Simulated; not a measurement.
# Dy2Sb4Ag2, r2SCAN: a self-consistent calculation at fixed positions

Program: an electronic-structure code (development build), plane waves with its own PAW datasets. The cell is strained, with displaced atoms. It was generated, and needn't be a real material.

## Input

Lengths are in Å, energies in eV and positions fractional. Keys for the starting density, mixing and convergence are left out.

```yaml
crystal:
  lattice:
    - [4.274391, 0.035439, -0.004546]
    - [0.035439, 4.25908, -0.021089]
    - [-0.011142, -0.051686, 10.410614]
  atoms:
    - { symbol: Dy, position: [0.243031, 0.259737, 0.272249] }
    - { symbol: Dy, position: [0.748659, 0.771673, 0.748062] }
    - { symbol: Sb, position: [0.231589, 0.225752, 0.81937] }
    - { symbol: Sb, position: [0.785843, 0.752826, 0.199859] }
    - { symbol: Ag, position: [0.759657, 0.271273, 0.005336] }
    - { symbol: Ag, position: [0.243371, 0.747939, 0.992338] }
    - { symbol: Sb, position: [0.794555, 0.200781, 0.499761] }
    - { symbol: Sb, position: [0.262803, 0.716953, 0.493015] }
kpoints:
  mp_grid: { grid: [4, 4, 2], shift: [0.5, 0.5, 0.5] }
magnetization:
  spin_polarized: false
scf:
  occupations: { method: fermi_dirac }
  lower_state_search: standard
hamiltonian:
  pseudopotentials: { kind: paw }
  xc: r2scan
basis:
  ecutwfc: 500
```

## Result

- Free energy: -62436.2776 eV per cell, -7804.5347 eV per atom (its zero depends on the PAW datasets)
- Energy extrapolated to zero smearing: -62436.0003 eV per cell
- Valence electrons: 138
- k-points at the start of the run: 16
- Spin: not polarised

Electrons near each atom are the smooth valence density's integral over a sphere (radii in Å: Dy 1.40, Sb 1.40, Ag 1.40). The spheres may overlap, only waves up to 11 Å⁻¹ are summed, and the values aren't ionic charges.

| Atom | Electrons |
|---|---|
| Dy 1 | 17.91 |
| Dy 2 | 17.85 |
| Sb 3 | 13.31 |
| Sb 4 | 13.25 |
| Ag 5 | 18.10 |
| Ag 6 | 18.13 |
| Sb 7 | 13.19 |
| Sb 8 | 13.19 |

Long-wave Fourier components of the smooth valence density, as its integral over the cell times exp(-iG·r), in electrons:

| h k l | d, Å | Re | Im |
|---|---|---|---|
| 0 0 1 | 10.410 | 15.7 | -0.83 |
| 0 0 2 | 5.205 | 6.57 | 7.96 |
| 1 0 0 | 4.274 | 8.17 | -0.64 |
| 0 1 0 | 4.258 | 1.93 | 0.42 |
| 1 0 -1 | 3.957 | 9.61 | 2.94 |
| 0 1 -1 | 3.955 | 7.78 | -3.83 |
| 1 0 1 | 3.951 | -8.39 | -0.92 |
| 0 1 1 | 3.928 | -12.5 | 5.02 |
| 0 0 3 | 3.470 | -3.59 | 1.34 |
| 0 1 -2 | 3.312 | -17.2 | -2.42 |
| 1 0 -2 | 3.306 | -19.6 | -1.95 |
| 1 0 2 | 3.300 | 20.2 | -2.51 |
| 0 1 2 | 3.280 | 10.8 | -1.12 |
| 1 1 0 | 3.042 | 0.56 | 1.27 |

This state isn't known to be the ground state.
